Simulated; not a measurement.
# OC2H6, revPBE0: a self-consistent calculation at fixed positions

Program: an electronic-structure code (development build), plane waves with its own PAW datasets. The system is an isolated atom, molecule or cluster in a periodic box.

## Input

Lengths are in Å, energies in eV and positions fractional. Keys for the starting density, mixing and convergence are left out.

```yaml
crystal:
  lattice:
    - [11.998321, 0.0, 0.0]
    - [0.0, 12.132868, 0.0]
    - [0.0, 0.0, 11.398706]
  atoms:
    - { symbol: O, position: [0.435214061, 0.559949821, 0.40377173] }
    - { symbol: C, position: [0.492853415, 0.557250513, 0.513528857] }
    - { symbol: C, position: [0.548037788, 0.445671253, 0.517810646] }
    - { symbol: H, position: [0.383593274, 0.617407182, 0.415523962] }
    - { symbol: H, position: [0.424849865, 0.550776837, 0.581613037] }
    - { symbol: H, position: [0.54585623, 0.62066056, 0.528048954] }
    - { symbol: H, position: [0.616406726, 0.452198539, 0.59622827] }
    - { symbol: H, position: [0.578292279, 0.420459813, 0.446693522] }
    - { symbol: H, position: [0.496784466, 0.37933944, 0.563744483] }
kpoints:
  mp_grid: { grid: [1, 1, 1], shift: [0, 0, 0] }
magnetization:
  spin_polarized: false
scf:
  occupations: { method: gaussian, width: 0.0543 }
hamiltonian:
  pseudopotentials: { kind: paw }
  xc: revpbe0
basis:
  ecutwfc: 420
```

## Result

- Free energy: -1167.3538 eV per cell, -129.7060 eV per atom (its zero depends on the PAW datasets)
- Valence electrons: 20
- k-points at the start of the run: 1
- Spin: not polarised

Electrons near each atom are the smooth valence density's integral over a sphere (radii in Å: O 0.95, C 1.06, H 0.66). The spheres may overlap, only waves up to 11 Å⁻¹ are summed, and the values aren't ionic charges.

| Atom | Electrons |
|---|---|
| O 1 | 6.01 |
| C 2 | 4.85 |
| C 3 | 4.67 |
| H 4 | 1.14 |
| H 5 | 0.86 |
| H 6 | 1.00 |
| H 7 | 0.75 |
| H 8 | 1.10 |
| H 9 | 0.83 |

Long-wave Fourier components of the smooth valence density, as its integral over the cell times exp(-iG·r), in electrons:

| h k l | d, Å | Re | Im |
|---|---|---|---|
| 0 1 0 | 12.133 | -17.6 | 2.35 |
| 1 0 0 | 11.998 | -18.1 | -1.06 |
| 0 0 1 | 11.399 | -17.7 | -1.93 |
| 1 1 0 | 8.531 | 17.9 | -1.19 |
| 1 -1 0 | 8.531 | 14.0 | 3.08 |
| 0 1 1 | 8.307 | 17.1 | -0.13 |
| 0 1 -1 | 8.307 | 14.0 | -3.65 |
| 1 0 1 | 8.264 | 14.2 | 2.33 |
| 1 0 -1 | 8.264 | 17.8 | -1.07 |
| 1 1 1 | 6.830 | -15.5 | -0.93 |
| 1 1 -1 | 6.830 | -16.0 | 3.24 |
| 1 -1 1 | 6.830 | -9.51 | -3.34 |
| 1 -1 -1 | 6.830 | -15.4 | -1.24 |
| 0 2 0 | 6.066 | 11.7 | -3.96 |

This state isn't known to be the ground state.
